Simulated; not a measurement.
# Pt4Te6Sn2, r2SCAN: a self-consistent calculation at fixed positions

Program: an electronic-structure code (development build), plane waves with its own PAW datasets. The cell is a known structure type with other elements put in, then strained and with its atoms displaced. It was generated, and needn't be a real material.

## Input

Lengths are in Å, energies in eV and positions fractional. Keys for the starting density, mixing and convergence are left out.

```yaml
crystal:
  lattice:
    - [-0.109384, 3.988517, -0.035812]
    - [10.165677, -2.266611, -0.025643]
    - [0.931813, 0.038979, -7.230147]
  atoms:
    - { symbol: Pt, position: [0.966872, 0.903245, 0.158763] }
    - { symbol: Pt, position: [0.053479, 0.088782, 0.854301] }
    - { symbol: Te, position: [0.409991, 0.831962, 0.373063] }
    - { symbol: Te, position: [0.585249, 0.167172, 0.63049] }
    - { symbol: Te, position: [0.241259, 0.495592, 0.786774] }
    - { symbol: Te, position: [0.745213, 0.496044, 0.216274] }
    - { symbol: Pt, position: [0.282268, 0.577002, 0.424266] }
    - { symbol: Pt, position: [0.723911, 0.421329, 0.578544] }
    - { symbol: Te, position: [0.914679, 0.829081, 0.806628] }
    - { symbol: Te, position: [0.07899, 0.170217, 0.185911] }
    - { symbol: Sn, position: [0.370787, 0.713536, 0.05684] }
    - { symbol: Sn, position: [0.645394, 0.29215, 0.9534] }
kpoints:
  mp_grid: { grid: [5, 2, 3], shift: [0.0, 0.5, 0.5] }
magnetization:
  spin_polarized: false
scf:
  occupations: { method: cold, width: 0.0146 }
  lower_state_search: "off"
hamiltonian:
  pseudopotentials: { kind: paw }
  xc: r2scan
basis:
  ecutwfc: 500
```

## Result

- Free energy: -104192.3337 eV per cell, -8682.6945 eV per atom (its zero depends on the PAW datasets)
- Energy extrapolated to zero smearing: -104192.3336 eV per cell
- Valence electrons: 196
- k-points at the start of the run: 15
- Spin: not polarised

Electrons near each atom are the smooth valence density's integral over a sphere (radii in Å: Pt 1.40, Te 1.40, Sn 1.40). The spheres may overlap, only waves up to 11 Å⁻¹ are summed, and the values aren't ionic charges.

| Atom | Electrons |
|---|---|
| Pt 1 | 17.19 |
| Pt 2 | 17.17 |
| Te 3 | 14.28 |
| Te 4 | 14.23 |
| Te 5 | 14.23 |
| Te 6 | 14.21 |
| Pt 7 | 17.25 |
| Pt 8 | 17.27 |
| Te 9 | 14.15 |
| Te 10 | 14.19 |
| Sn 11 | 12.33 |
| Sn 12 | 12.35 |

Long-wave Fourier components of the smooth valence density, as its integral over the cell times exp(-iG·r), in electrons:

| h k l | d, Å | Re | Im |
|---|---|---|---|
| 0 1 0 | 10.011 | -8.83 | -0.04 |
| 0 0 1 | 7.225 | 10.5 | -0.86 |
| 0 1 1 | 6.266 | 47.5 | -1.29 |
| 0 1 -1 | 5.521 | 0.51 | -1.00 |
| 0 2 0 | 5.005 | 7.32 | 2.66 |
| 0 2 1 | 4.397 | -12.7 | 1.04 |
| 1 -1 0 | 3.950 | 4.98 | -1.59 |
| 0 2 -1 | 3.881 | -17.9 | -1.31 |
| 1 0 0 | 3.866 | 8.52 | -0.78 |
| 0 0 2 | 3.613 | -15.5 | -0.83 |
| 0 1 2 | 3.552 | -29.0 | -1.14 |
| 1 -2 0 | 3.509 | 48.8 | -2.58 |
| 1 -1 -1 | 3.478 | 22.7 | -0.19 |
| 1 0 1 | 3.471 | 18.1 | 0.04 |

This state isn't known to be the ground state.
